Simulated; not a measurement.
# Cu2Si2Ho2, PBE: a self-consistent calculation at fixed positions

Program: an electronic-structure code (development build), plane waves with its own PAW datasets. The cell matches entry 1542218 of the Crystallography Open Database, at 1.003 times its volume per atom.

## Input

Lengths are in Å, energies in eV and positions fractional. Keys for the starting density, mixing and convergence are left out.

```yaml
crystal:
  lattice:
    - [4.141603, 0.0, 0.0]
    - [-2.070801, 3.586736, 0.0]
    - [0.0, 0.0, 7.363183]
  atoms:
    - { symbol: Cu, position: [0.3333, 0.6667, 0.25] }
    - { symbol: Cu, position: [0.6666, 0.3333, 0.75] }
    - { symbol: Si, position: [0.3333, 0.6667, 0.75] }
    - { symbol: Si, position: [0.6666, 0.3333, 0.25] }
    - { symbol: Ho, position: [0.0, 0.0, 0.0] }
    - { symbol: Ho, position: [0.0, 0.0, 0.5] }
kpoints:
  mp_grid: { grid: [5, 5, 3], shift: [0.0, 0.0, 0.5] }
magnetization:
  spin_polarized: false
scf:
  occupations: { method: fermi_dirac }
  lower_state_search: "off"
hamiltonian:
  pseudopotentials: { kind: paw }
  xc: pbe
basis:
  ecutwfc: 420
```

## Result

- Free energy: -37159.3248 eV per cell, -6193.2208 eV per atom (its zero depends on the PAW datasets)
- Energy extrapolated to zero smearing: -37158.6439 eV per cell
- Valence electrons: 88
- k-points at the start of the run: 18
- Spin: not polarised

Electrons near each atom are the smooth valence density's integral over a sphere (radii in Å: Cu 1.40, Si 1.40, Ho 1.40). The spheres may overlap, only waves up to 11 Å⁻¹ are summed, and the values aren't ionic charges.

| Atom | Electrons |
|---|---|
| Cu 1 | 18.77 |
| Cu 2 | 18.77 |
| Si 3 | 3.46 |
| Si 4 | 3.46 |
| Ho 5 | 18.98 |
| Ho 6 | 18.98 |

Long-wave Fourier components of the smooth valence density, as its integral over the cell times exp(-iG·r), in electrons:

| h k l | d, Å | Re | Im |
|---|---|---|---|
| 0 0 2 | 3.682 | -4.37 | 0.00 |
| 0 1 0 | 3.587 | 12.9 | 0.00 |
| 1 0 0 | 3.587 | 12.9 | -0.01 |
| 1 -1 0 | 3.587 | 12.9 | -0.01 |
| 0 1 1 | 3.224 | 23.7 | 0.00 |
| 0 1 -1 | 3.224 | -23.7 | 0.00 |
| 1 0 1 | 3.224 | -23.7 | -0.01 |
| 1 0 -1 | 3.224 | 23.7 | 0.01 |
| 1 -1 1 | 3.224 | 23.7 | 0.01 |
| 1 -1 -1 | 3.224 | -23.7 | -0.01 |
| 0 1 2 | 2.569 | 38.1 | 0.00 |
| 0 1 -2 | 2.569 | 38.1 | 0.00 |
| 1 0 2 | 2.569 | 38.1 | 0.00 |
| 1 0 -2 | 2.569 | 38.1 | 0.00 |

This state isn't known to be the ground state.
